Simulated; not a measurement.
# F6V4, a composed functional: a self-consistent calculation at fixed positions

Program: an electronic-structure code (development build), plane waves with its own PAW datasets. The cell is a known structure type with other elements put in, at an estimated volume. It was generated, and needn't be a real material.

## Input

Lengths are in Å, energies in eV and positions fractional. Keys for the starting density, mixing and convergence are left out.

```yaml
crystal:
  lattice:
    - [2.43950858, 4.22535019, 0.0]
    - [-2.43950858, 4.22535019, 0.0]
    - [0.0, -2.81689979, 4.43823602]
  atoms:
    - { symbol: F, position: [0.5552, 0.9448, 0.75] }
    - { symbol: F, position: [0.25, 0.5552, 0.75] }
    - { symbol: F, position: [0.9448, 0.25, 0.75] }
    - { symbol: F, position: [0.4448, 0.0552, 0.25] }
    - { symbol: F, position: [0.75, 0.4448, 0.25] }
    - { symbol: F, position: [0.0552, 0.75, 0.25] }
    - { symbol: V, position: [0.3523, 0.3523, 0.0569] }
    - { symbol: V, position: [0.1477, 0.1477, 0.4431] }
    - { symbol: V, position: [0.6477, 0.6477, 0.9431] }
    - { symbol: V, position: [0.8523, 0.8523, 0.5569] }
kpoints:
  mp_grid: { grid: [5, 5, 4], shift: [0.5, 0.5, 0.5] }
magnetization:
  spin_polarized: false
scf:
  occupations: { method: gaussian, width: 0.1587 }
  lower_state_search: "off"
hamiltonian:
  pseudopotentials: { kind: paw }
  xc: { exchange: { rpw86: 0.6, slater: 0.4 }, correlation: pbe }
basis:
  ecutwfc: 420
```

## Result

- Free energy: -16391.4120 eV per cell, -1639.1412 eV per atom (its zero depends on the PAW datasets)
- Energy extrapolated to zero smearing: -16391.3147 eV per cell
- Valence electrons: 94
- k-points at the start of the run: 30
- Spin: not polarised

Electrons near each atom are the smooth valence density's integral over a sphere (radii in Å: F 0.96, V 1.40). The spheres may overlap, only waves up to 11 Å⁻¹ are summed, and the values aren't ionic charges.

| Atom | Electrons |
|---|---|
| F 1 | 6.88 |
| F 2 | 6.88 |
| F 3 | 6.88 |
| F 4 | 6.88 |
| F 5 | 6.88 |
| F 6 | 6.88 |
| V 7 | 13.40 |
| V 8 | 13.40 |
| V 9 | 13.40 |
| V 10 | 13.40 |

Long-wave Fourier components of the smooth valence density, as its integral over the cell times exp(-iG·r), in electrons:

| h k l | d, Å | Re | Im |
|---|---|---|---|
| 0 1 -1 | 3.567 | -14.3 | 0.00 |
| 1 1 0 | 3.567 | -14.3 | 0.00 |
| 1 0 -1 | 3.567 | -14.3 | 0.00 |
| 0 1 1 | 2.615 | -22.5 | 0.00 |
| 1 0 1 | 2.615 | -22.5 | 0.00 |
| 1 1 -2 | 2.615 | -22.5 | 0.00 |
| 1 2 -1 | 2.439 | 15.0 | 0.00 |
| 1 -1 0 | 2.439 | 15.0 | 0.00 |
| 2 1 -1 | 2.439 | 15.0 | 0.00 |
| 0 0 2 | 2.219 | -6.57 | 0.00 |
| 1 2 0 | 2.138 | -21.3 | 0.00 |
| 1 -1 1 | 2.138 | -21.3 | 0.00 |
| 1 -1 -1 | 2.138 | 21.3 | 0.00 |
| 1 2 -2 | 2.138 | 21.3 | 0.00 |

This state isn't known to be the ground state.
